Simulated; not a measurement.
# MnSb2O6, a composed functional: a self-consistent calculation at fixed positions

Program: an electronic-structure code (development build), plane waves with its own PAW datasets. The cell is a slab in vacuum. It was generated, and needn't be a real material.

## Input

Lengths are in Å, energies in eV and positions fractional. Keys for the starting density, mixing and convergence are left out.

```yaml
crystal:
  lattice:
    - [5.353384, 0.0, 0.0]
    - [-2.800301, 4.726529, 0.0]
    - [0.0, 0.0, 20.45148899]
  atoms:
    - { symbol: Mn, position: [0.002621, 0.99728, 0.41561766] }
    - { symbol: Sb, position: [0.340706, 0.683864, 0.53324682] }
    - { symbol: Sb, position: [0.668134, 0.363729, 0.53357194] }
    - { symbol: O, position: [0.364187, 0.030204, 0.47740357] }
    - { symbol: O, position: [0.006941, 0.383412, 0.47708231] }
    - { symbol: O, position: [0.647232, 0.651244, 0.4809008] }
    - { symbol: O, position: [0.011702, 0.687523, 0.58438234] }
    - { symbol: O, position: [0.658845, 0.028621, 0.58140234] }
    - { symbol: O, position: [0.375944, 0.38549, 0.57625255] }
kpoints:
  mp_grid: { grid: [4, 4, 1], shift: [0.5, 0.5, 0.0] }
magnetization:
  spin_polarized: false
scf:
  occupations: { method: methfessel_paxton, width: 0.0342 }
  lower_state_search: "off"
hamiltonian:
  pseudopotentials: { kind: paw }
  xc:
    exchange: { pbe: { weight: 1.0, kappa: 0.482, mu: 0.2227 } }
    correlation: pbe
efield:
  axis: 3
  dipole_correction: true
basis:
  ecutwfc: 420
```

## Result

- Free energy: -20229.3815 eV per cell, -2247.7091 eV per atom (its zero depends on the PAW datasets)
- Energy extrapolated to zero smearing: -20229.3799 eV per cell
- Valence electrons: 81
- k-points at the start of the run: 8
- Spin: not polarised

Electrons near each atom are the smooth valence density's integral over a sphere (radii in Å: Mn 1.40, Sb 1.40, O 0.95). The spheres may overlap, only waves up to 11 Å⁻¹ are summed, and the values aren't ionic charges.

| Atom | Electrons |
|---|---|
| Mn 1 | 13.69 |
| Sb 2 | 13.62 |
| Sb 3 | 13.89 |
| O 4 | 5.60 |
| O 5 | 5.61 |
| O 6 | 5.70 |
| O 7 | 5.57 |
| O 8 | 5.58 |
| O 9 | 5.78 |

Long-wave Fourier components of the smooth valence density, as its integral over the cell times exp(-iG·r), in electrons:

| h k l | d, Å | Re | Im |
|---|---|---|---|
| 0 0 1 | 20.451 | -75.0 | 5.09 |
| 0 0 2 | 10.226 | 59.0 | -9.31 |
| 0 0 3 | 6.817 | -37.4 | 12.0 |
| 0 0 4 | 5.113 | 16.1 | -12.7 |
| 0 1 0 | 4.726 | -2.18 | 2.22 |
| 1 -1 0 | 4.710 | 0.52 | -2.98 |
| 1 0 0 | 4.606 | -1.89 | 0.44 |
| 0 1 1 | 4.605 | 2.71 | -10.8 |
| 0 1 -1 | 4.605 | 4.28 | 6.79 |
| 1 -1 1 | 4.590 | 1.00 | -5.79 |
| 1 -1 -1 | 4.590 | 0.39 | 11.2 |
| 1 0 1 | 4.493 | 2.67 | -9.28 |
| 1 0 -1 | 4.493 | 3.76 | 8.53 |
| 0 1 2 | 4.290 | -5.54 | 16.7 |

This state isn't known to be the ground state.
